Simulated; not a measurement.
# ZrCs2Cl6, r2SCAN: a self-consistent calculation at fixed positions

Program: an electronic-structure code (development build), plane waves with its own PAW datasets. The cell is strained, with displaced atoms. It was generated, and needn't be a real material.

## Input

Lengths are in Å, energies in eV and positions fractional. Keys for the starting density, mixing and convergence are left out.

```yaml
crystal:
  lattice:
    - [0.002323, 5.284328, 5.332837]
    - [5.288634, 0.006725, 5.328436]
    - [5.259014, 5.250307, 0.036345]
  atoms:
    - { symbol: Zr, position: [0.000649, 0.997077, 0.001694] }
    - { symbol: Cs, position: [0.24996, 0.252087, 0.251862] }
    - { symbol: Cs, position: [0.749272, 0.746767, 0.747993] }
    - { symbol: Cl, position: [0.76498, 0.237838, 0.229234] }
    - { symbol: Cl, position: [0.231371, 0.766183, 0.238319] }
    - { symbol: Cl, position: [0.239454, 0.762669, 0.765331] }
    - { symbol: Cl, position: [0.764493, 0.236789, 0.766522] }
    - { symbol: Cl, position: [0.23819, 0.238813, 0.761402] }
    - { symbol: Cl, position: [0.764431, 0.761337, 0.23892] }
kpoints:
  mp_grid: { grid: [3, 3, 3], shift: [0.0, 0.0, 0.0] }
magnetization:
  spin_polarized: false
scf:
  occupations: { method: tetrahedron }
  lower_state_search: "off"
hamiltonian:
  pseudopotentials: { kind: paw }
  xc: r2scan
basis:
  ecutwfc: 500
```

## Result

- Free energy: -22088.9305 eV per cell, -2454.3256 eV per atom (its zero depends on the PAW datasets)
- Valence electrons: 72
- k-points at the start of the run: 14
- Spin: not polarised

Electrons near each atom are the smooth valence density's integral over a sphere (radii in Å: Zr 1.40, Cs 1.40, Cl 1.28). The spheres may overlap, only waves up to 11 Å⁻¹ are summed, and the values aren't ionic charges.

| Atom | Electrons |
|---|---|
| Zr 1 | 9.87 |
| Cs 2 | 6.67 |
| Cs 3 | 6.67 |
| Cl 4 | 6.25 |
| Cl 5 | 6.26 |
| Cl 6 | 6.25 |
| Cl 7 | 6.25 |
| Cl 8 | 6.24 |
| Cl 9 | 6.24 |

Long-wave Fourier components of the smooth valence density, as the integral over the cell of the density times exp(-iG·r), in electrons:

| h k l | d, Å | Re | Im |
|---|---|---|---|
| 1 1 1 | 6.117 | 13.5 | 0.01 |
| 1 0 0 | 6.114 | 12.7 | -0.05 |
| 0 1 0 | 6.107 | 12.2 | 0.14 |
| 0 0 1 | 6.062 | 12.6 | -0.08 |
| 1 1 0 | 5.312 | 8.42 | 0.02 |
| 0 1 1 | 5.272 | 8.52 | -0.45 |
| 1 0 1 | 5.264 | 8.52 | -0.21 |
| 1 2 1 | 3.754 | 6.86 | 0.15 |
| 2 1 1 | 3.754 | 6.92 | 0.11 |
| 1 -1 0 | 3.735 | 6.86 | -0.33 |
| 1 0 -1 | 3.731 | 6.83 | 0.67 |
| 0 1 -1 | 3.725 | 6.76 | 0.01 |
| 1 1 2 | 3.716 | 6.93 | -0.02 |
| 2 2 1 | 3.209 | 5.71 | 0.13 |

This state isn't known to be the ground state.
